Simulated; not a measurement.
# In4O6, r2SCANh: a self-consistent calculation at fixed positions

Program: an electronic-structure code (development build), plane waves with its own PAW datasets. The cell is strained, with displaced atoms. It was generated, and needn't be a real material.

## Input

Lengths are in Å, energies in eV and positions fractional. Keys for the starting density, mixing and convergence are left out.

```yaml
crystal:
  lattice:
    - [2.711787, 4.628878, -0.059879]
    - [-2.858572, 4.713625, -0.022421]
    - [0.01591, -3.156052, 4.909273]
  atoms:
    - { symbol: In, position: [0.377466, 0.372724, 0.113556] }
    - { symbol: In, position: [0.138551, 0.141672, 0.42641] }
    - { symbol: In, position: [0.62021, 0.607911, 0.896477] }
    - { symbol: In, position: [0.843905, 0.900198, 0.580198] }
    - { symbol: O, position: [0.56158, 0.908615, 0.784581] }
    - { symbol: O, position: [0.26644, 0.530444, 0.817881] }
    - { symbol: O, position: [0.973277, 0.210097, 0.773901] }
    - { symbol: O, position: [0.461477, 0.068712, 0.282981] }
    - { symbol: O, position: [0.788982, 0.394856, 0.255922] }
    - { symbol: O, position: [0.05222, 0.731643, 0.208302] }
kpoints:
  mp_grid: { grid: [3, 3, 2], shift: [0, 0, 0] }
magnetization:
  spin_polarized: false
scf:
  occupations: { method: fermi_dirac, width: 0.0124 }
hamiltonian:
  pseudopotentials: { kind: paw }
  xc: r2scanh
total_charge: -1
basis:
  ecutwfc: 500
```

## Result

The hybrid ran on the mesh above. Its free energy and density were then corrected to a 4×4×4 mesh, by adding the change that an r2SCAN run showed between the two meshes.

- Free energy: -25843.7504 eV per cell, -2584.3750 eV per atom (its zero depends on the PAW datasets)
- Valence electrons: 89
- k-points at the start of the run: 10
- Spin: not polarised

Electrons near each atom are the smooth valence density's integral over a sphere (radii in Å: In 1.40, O 0.95). The spheres may overlap, only waves up to 11 Å⁻¹ are summed, and the values aren't ionic charges.

| Atom | Electrons |
|---|---|
| In 1 | 12.05 |
| In 2 | 11.90 |
| In 3 | 11.98 |
| In 4 | 11.96 |
| O 5 | 5.77 |
| O 6 | 5.83 |
| O 7 | 5.87 |
| O 8 | 5.80 |
| O 9 | 5.86 |
| O 10 | 5.77 |

Long-wave Fourier components of the smooth valence density, as its integral over the cell times exp(-iG·r), in electrons:

| h k l | d, Å | Re | Im |
|---|---|---|---|
| 0 0 1 | 4.881 | 2.19 | -0.48 |
| 0 1 0 | 4.607 | 0.26 | -4.19 |
| 1 1 -1 | 4.471 | -1.38 | 0.55 |
| 1 0 0 | 4.464 | -1.40 | 0.33 |
| 0 1 -1 | 4.037 | -11.6 | 1.57 |
| 1 0 -1 | 4.004 | -7.64 | -1.04 |
| 1 1 0 | 3.905 | -4.20 | 0.84 |
| 0 1 1 | 2.926 | -29.5 | 4.40 |
| 1 1 -2 | 2.906 | -24.5 | 2.39 |
| 1 0 1 | 2.864 | -22.4 | -2.78 |
| 1 -1 0 | 2.784 | 16.6 | 4.65 |
| 1 2 -1 | 2.754 | 10.6 | -6.55 |
| 2 1 -1 | 2.682 | 19.1 | 1.39 |
| 1 0 -2 | 2.512 | 0.31 | 2.90 |

This state isn't known to be the ground state.
